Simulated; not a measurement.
# Ga14Rb2, r2SCAN: a self-consistent calculation at fixed positions

Program: an electronic-structure code (development build), plane waves with its own PAW datasets. The cell is disordered. It was generated, and needn't be a real material.

## Input

Lengths are in Å, energies in eV and positions fractional. Keys for the starting density, mixing and convergence are left out.

```yaml
crystal:
  lattice:
    - [6.755101, -0.517868, -1.051524]
    - [0.469802, 7.137018, -0.094566]
    - [-0.119016, 1.976059, 8.011946]
  atoms:
    - { symbol: Ga, position: [0.737389, 0.498688, 0.844377] }
    - { symbol: Ga, position: [0.157148, 0.600153, 0.378972] }
    - { symbol: Ga, position: [0.148207, 0.00441, 0.559176] }
    - { symbol: Ga, position: [0.725042, 0.116538, 0.973087] }
    - { symbol: Ga, position: [0.899746, 0.694326, 0.582737] }
    - { symbol: Ga, position: [0.92399, 0.924747, 0.278895] }
    - { symbol: Ga, position: [0.40057, 0.693549, 0.66562] }
    - { symbol: Ga, position: [0.140701, 0.334199, 0.667376] }
    - { symbol: Ga, position: [0.813931, 0.417501, 0.407779] }
    - { symbol: Ga, position: [0.781642, 0.075013, 0.618098] }
    - { symbol: Ga, position: [0.38507, 0.407752, 0.940984] }
    - { symbol: Ga, position: [0.460137, 0.555731, 0.219847] }
    - { symbol: Ga, position: [0.995797, 0.302627, 0.179891] }
    - { symbol: Ga, position: [0.512204, 0.358786, 0.595968] }
    - { symbol: Rb, position: [0.450208, 0.036861, 0.27784] }
    - { symbol: Rb, position: [0.079333, 0.806627, 0.952306] }
kpoints:
  mp_grid: { grid: [3, 3, 3], shift: [0.0, 0.0, 0.5] }
magnetization:
  spin_polarized: false
scf:
  occupations: { method: fermi_dirac }
  lower_state_search: "off"
hamiltonian:
  pseudopotentials: { kind: paw }
  xc: r2scan
basis:
  ecutwfc: 500
```

## Result

- Free energy: -59617.2779 eV per cell, -3726.0799 eV per atom (its zero depends on the PAW datasets)
- Energy extrapolated to zero smearing: -59617.1673 eV per cell
- Valence electrons: 200
- k-points at the start of the run: 14
- Spin: not polarised

Electrons near each atom are the smooth valence density's integral over a sphere (radii in Å: Ga 1.40, Rb 1.40). The spheres may overlap, only waves up to 11 Å⁻¹ are summed, and the values aren't ionic charges.

| Atom | Electrons |
|---|---|
| Ga 1 | 11.91 |
| Ga 2 | 11.96 |
| Ga 3 | 11.91 |
| Ga 4 | 11.79 |
| Ga 5 | 11.91 |
| Ga 6 | 11.95 |
| Ga 7 | 11.87 |
| Ga 8 | 11.92 |
| Ga 9 | 12.01 |
| Ga 10 | 11.85 |
| Ga 11 | 11.89 |
| Ga 12 | 11.79 |
| Ga 13 | 11.78 |
| Ga 14 | 11.91 |
| Rb 15 | 7.53 |
| Rb 16 | 7.51 |

Long-wave Fourier components of the smooth valence density, as the integral over the cell of the density times exp(-iG·r), in electrons:

| h k l | d, Å | Re | Im |
|---|---|---|---|
| 0 0 1 | 7.904 | -30.6 | 7.87 |
| 0 1 0 | 6.966 | -26.9 | -12.9 |
| 1 0 0 | 6.739 | 15.0 | 7.68 |
| 0 1 1 | 5.938 | 3.36 | -15.7 |
| 1 0 -1 | 5.669 | -13.9 | 17.9 |
| 1 1 0 | 4.927 | 34.3 | 16.0 |
| 1 -1 0 | 4.764 | 8.09 | 5.08 |
| 0 1 -1 | 4.721 | -3.88 | -5.70 |
| 1 -1 -1 | 4.719 | -5.93 | 1.41 |
| 1 0 1 | 4.717 | -18.3 | -5.86 |
| 1 1 1 | 4.231 | 2.58 | 5.66 |
| 1 1 -1 | 4.132 | 5.25 | 5.52 |
| 0 0 2 | 3.952 | -1.27 | -17.0 |
| 0 1 2 | 3.831 | -0.26 | -23.5 |

This state isn't known to be the ground state.
